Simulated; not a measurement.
# FeCl2, r2SCAN: a self-consistent calculation at fixed positions

Program: an electronic-structure code (development build), plane waves with its own PAW datasets. The cell is a known structure type with other elements put in, at an estimated volume. It was generated, and needn't be a real material.

## Input

Lengths are in Å, energies in eV and positions fractional. Keys for the starting density, mixing and convergence are left out.

```yaml
crystal:
  lattice:
    - [3.573236, 0.0, 0.0]
    - [-1.786618, 3.094518, 0.0]
    - [0.0, 0.0, 5.892311]
  atoms:
    - { symbol: Fe, position: [0.0, 0.0, 0.0] }
    - { symbol: Cl, position: [0.6667, 0.3333, 0.2381] }
    - { symbol: Cl, position: [0.3333, 0.6667, 0.7619] }
kpoints:
  mp_grid: { grid: [6, 6, 3], shift: [0.0, 0.0, 0.5] }
magnetization:
  spin_polarized: false
scf:
  occupations: { method: fermi_dirac }
  lower_state_search: "off"
hamiltonian:
  pseudopotentials: { kind: paw }
  xc: r2scan
basis:
  ecutwfc: 500
```

## Result

- Free energy: -6654.5054 eV per cell, -2218.1685 eV per atom (its zero depends on the PAW datasets)
- Energy extrapolated to zero smearing: -6654.5049 eV per cell
- Valence electrons: 30
- k-points at the start of the run: 34
- Spin: not polarised

Electrons near each atom are the smooth valence density's integral over a sphere (radii in Å: Fe 1.40, Cl 1.28). The spheres may overlap, only waves up to 11 Å⁻¹ are summed, and the values aren't ionic charges.

| Atom | Electrons |
|---|---|
| Fe 1 | 15.21 |
| Cl 2 | 6.20 |
| Cl 3 | 6.20 |

Long-wave Fourier components of the smooth valence density, as the integral over the cell of the density times exp(-iG·r), in electrons:

| h k l | d, Å | Re | Im |
|---|---|---|---|
| 0 0 1 | 5.892 | 15.2 | 0.00 |
| 1 0 0 | 3.095 | 7.94 | 0.00 |
| 0 1 0 | 3.095 | 7.94 | 0.00 |
| 1 -1 0 | 3.095 | 7.93 | 0.00 |
| 0 0 2 | 2.946 | 4.62 | 0.00 |
| 1 0 1 | 2.740 | 15.7 | 0.00 |
| 1 0 -1 | 2.740 | 5.33 | 0.00 |
| 0 1 1 | 2.740 | 5.33 | 0.00 |
| 0 1 -1 | 2.740 | 15.7 | 0.00 |
| 1 -1 1 | 2.740 | 5.33 | 0.00 |
| 1 -1 -1 | 2.740 | 15.7 | 0.00 |
| 1 0 2 | 2.134 | 11.1 | 0.00 |
| 1 0 -2 | 2.134 | 10.2 | 0.00 |
| 0 1 2 | 2.134 | 10.2 | 0.00 |

This state isn't known to be the ground state. Spin polarisation was switched off, and a magnetic state may lie much lower.
